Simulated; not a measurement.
# O4Zr2, BLYP: a self-consistent calculation at fixed positions

Program: an electronic-structure code (development build), plane waves with its own PAW datasets. The cell is strained, with displaced atoms. It was generated, and needn't be a real material.

## Input

Lengths are in Å, energies in eV and positions fractional. Keys for the starting density, mixing and convergence are left out.

```yaml
crystal:
  lattice:
    - [3.61910835, 0.02359903, 0.07336408]
    - [0.02359903, 3.54892918, 0.0115604]
    - [0.10584595, 0.01667876, 5.19671076]
  atoms:
    - { symbol: O, position: [0.99746268, 0.49640809, 0.04755348] }
    - { symbol: O, position: [0.99997413, 0.4970614, 0.545417] }
    - { symbol: O, position: [0.49665919, 0.00311909, 0.45242135] }
    - { symbol: O, position: [0.49356682, 0.00376093, 0.95569445] }
    - { symbol: Zr, position: [0.00685158, 0.99701298, 0.00019605] }
    - { symbol: Zr, position: [0.50093173, 0.49968505, 0.49440644] }
kpoints:
  mp_grid: { grid: [5, 5, 4], shift: [0.5, 0.5, 0.5] }
magnetization:
  spin_polarized: false
scf:
  occupations: { method: fermi_dirac, width: 0.0669 }
  lower_state_search: "off"
hamiltonian:
  pseudopotentials: { kind: paw }
  xc: blyp
total_charge: 2
basis:
  ecutwfc: 420
```

## Result

- Free energy: -10693.5175 eV per cell, -1782.2529 eV per atom (its zero depends on the PAW datasets)
- Energy extrapolated to zero smearing: -10693.4466 eV per cell
- Valence electrons: 46
- k-points at the start of the run: 50
- Spin: not polarised

Electrons near each atom are the smooth valence density's integral over a sphere (radii in Å: O 0.95, Zr 1.40). The spheres may overlap, only waves up to 11 Å⁻¹ are summed, and the values aren't ionic charges.

| Atom | Electrons |
|---|---|
| O 1 | 5.85 |
| O 2 | 5.80 |
| O 3 | 5.85 |
| O 4 | 5.81 |
| Zr 5 | 11.62 |
| Zr 6 | 11.58 |

Long-wave Fourier components of the smooth valence density, as its integral over the cell times exp(-iG·r), in electrons:

| h k l | d, Å | Re | Im |
|---|---|---|---|
| 0 0 1 | 5.193 | 0.02 | -0.49 |
| 1 0 0 | 3.617 | 0.01 | -0.48 |
| 0 1 0 | 3.549 | -0.01 | -0.30 |
| 1 0 1 | 3.026 | 11.8 | -0.08 |
| 0 1 1 | 2.938 | 11.5 | 0.25 |
| 0 1 -1 | 2.922 | 11.4 | -0.08 |
| 1 0 -1 | 2.913 | 11.2 | -0.53 |
| 0 0 2 | 2.597 | 23.9 | 0.29 |
| 1 1 0 | 2.550 | -6.42 | -0.44 |
| 1 -1 0 | 2.517 | -6.40 | -0.65 |
| 1 1 1 | 2.319 | 0.00 | -0.25 |
| 1 -1 1 | 2.286 | 0.00 | -0.38 |
| 1 1 -1 | 2.259 | 0.00 | -0.18 |
| 1 -1 -1 | 2.244 | -0.02 | -0.32 |

This state isn't known to be the ground state.
